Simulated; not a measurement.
# N4Bi4Ca12, r2SCAN: a self-consistent calculation at fixed positions

Program: an electronic-structure code (development build), plane waves with its own PAW datasets. The cell is a crystal's, with a point defect. It was generated, and needn't be a real material. It carries a charge of +2 e.

## Input

Lengths are in Å, energies in eV and positions fractional. Keys for the starting density, mixing and convergence are left out.

```yaml
crystal:
  lattice:
    - [4.940448, -0.016583, -5.039726]
    - [-0.062979, 9.781298, -0.029813]
    - [4.993341, -0.046396, 5.092619]
  atoms:
    - { symbol: "N", position: [0.016919, 0.244377, 0.518822] }
    - { symbol: "N", position: [0.969508, 0.742857, 0.503745] }
    - { symbol: "N", position: [0.506156, 0.245629, 0.004888] }
    - { symbol: "N", position: [0.489577, 0.748569, 0.990574] }
    - { symbol: Bi, position: [0.985694, 0.989905, 0.998424] }
    - { symbol: Bi, position: [0.978846, 0.480744, 0.015762] }
    - { symbol: Bi, position: [0.490089, 0.004849, 0.484424] }
    - { symbol: Ca, position: [0.506772, 0.489661, 0.496508] }
    - { symbol: Ca, position: [0.229903, 0.225399, 0.733275] }
    - { symbol: Ca, position: [0.268521, 0.741885, 0.744561] }
    - { symbol: Ca, position: [0.748577, 0.225137, 0.278675] }
    - { symbol: Ca, position: [0.743564, 0.755313, 0.25484] }
    - { symbol: Ca, position: [0.024602, 0.994736, 0.498976] }
    - { symbol: Ca, position: [0.002366, 0.492883, 0.517681] }
    - { symbol: Ca, position: [0.541084, 0.982755, 0.987556] }
    - { symbol: Bi, position: [0.517305, 0.491635, 1.4e-05] }
    - { symbol: Ca, position: [0.254212, 0.289448, 0.259954] }
    - { symbol: Ca, position: [0.254967, 0.762032, 0.248146] }
    - { symbol: Ca, position: [0.742334, 0.25824, 0.751788] }
    - { symbol: Ca, position: [0.742201, 0.760738, 0.744019] }
kpoints:
  mp_grid: { grid: [3, 2, 3], shift: [0.0, 0.0, 0.5] }
magnetization:
  spin_polarized: false
scf:
  occupations: { method: fermi_dirac }
  lower_state_search: "off"
hamiltonian:
  pseudopotentials: { kind: paw }
  xc: r2scan
total_charge: 2
basis:
  ecutwfc: 500
```

## Result

- Free energy: -73076.1093 eV per cell, -3653.8055 eV per atom (its zero depends on the PAW datasets)
- Energy extrapolated to zero smearing: -73076.0316 eV per cell
- Valence electrons: 198
- k-points at the start of the run: 10
- Spin: not polarised

Electrons near each atom are the smooth valence density's integral over a sphere (radii in Å: N 1.02, Bi 1.40, Ca 1.40). The spheres may overlap, only waves up to 11 Å⁻¹ are summed, and the values aren't ionic charges.

| Atom | Electrons |
|---|---|
| N 1 | 4.77 |
| N 2 | 4.68 |
| N 3 | 4.65 |
| N 4 | 4.74 |
| Bi 5 | 12.96 |
| Bi 6 | 12.89 |
| Bi 7 | 12.97 |
| Ca 8 | 8.43 |
| Ca 9 | 8.59 |
| Ca 10 | 8.45 |
| Ca 11 | 8.44 |
| Ca 12 | 8.47 |
| Ca 13 | 8.45 |
| Ca 14 | 8.49 |
| Ca 15 | 8.50 |
| Bi 16 | 12.77 |
| Ca 17 | 8.43 |
| Ca 18 | 8.39 |
| Ca 19 | 8.45 |
| Ca 20 | 8.48 |

Long-wave Fourier components of the smooth valence density, as the integral over the cell of the density times exp(-iG·r), in electrons:

| h k l | d, Å | Re | Im |
|---|---|---|---|
| 0 1 0 | 9.781 | 1.63 | -1.21 |
| 0 0 1 | 7.130 | 5.54 | -0.14 |
| 1 0 0 | 7.056 | -1.33 | 5.06 |
| 0 1 -1 | 5.798 | -8.70 | 1.63 |
| 1 -1 0 | 5.736 | 0.81 | 2.57 |
| 0 1 1 | 5.726 | -8.34 | 3.27 |
| 1 1 0 | 5.709 | -0.61 | -2.24 |
| 1 0 -1 | 5.066 | -9.78 | 5.54 |
| 1 0 1 | 4.966 | -10.3 | 7.83 |
| 0 2 0 | 4.890 | -1.61 | 9.11 |
| 1 1 -1 | 4.509 | 4.86 | -0.26 |
| 1 -1 -1 | 4.487 | 5.35 | 2.50 |
| 1 -1 1 | 4.451 | 6.32 | 4.30 |
| 1 1 1 | 4.406 | 15.0 | 1.52 |

This state isn't known to be the ground state.
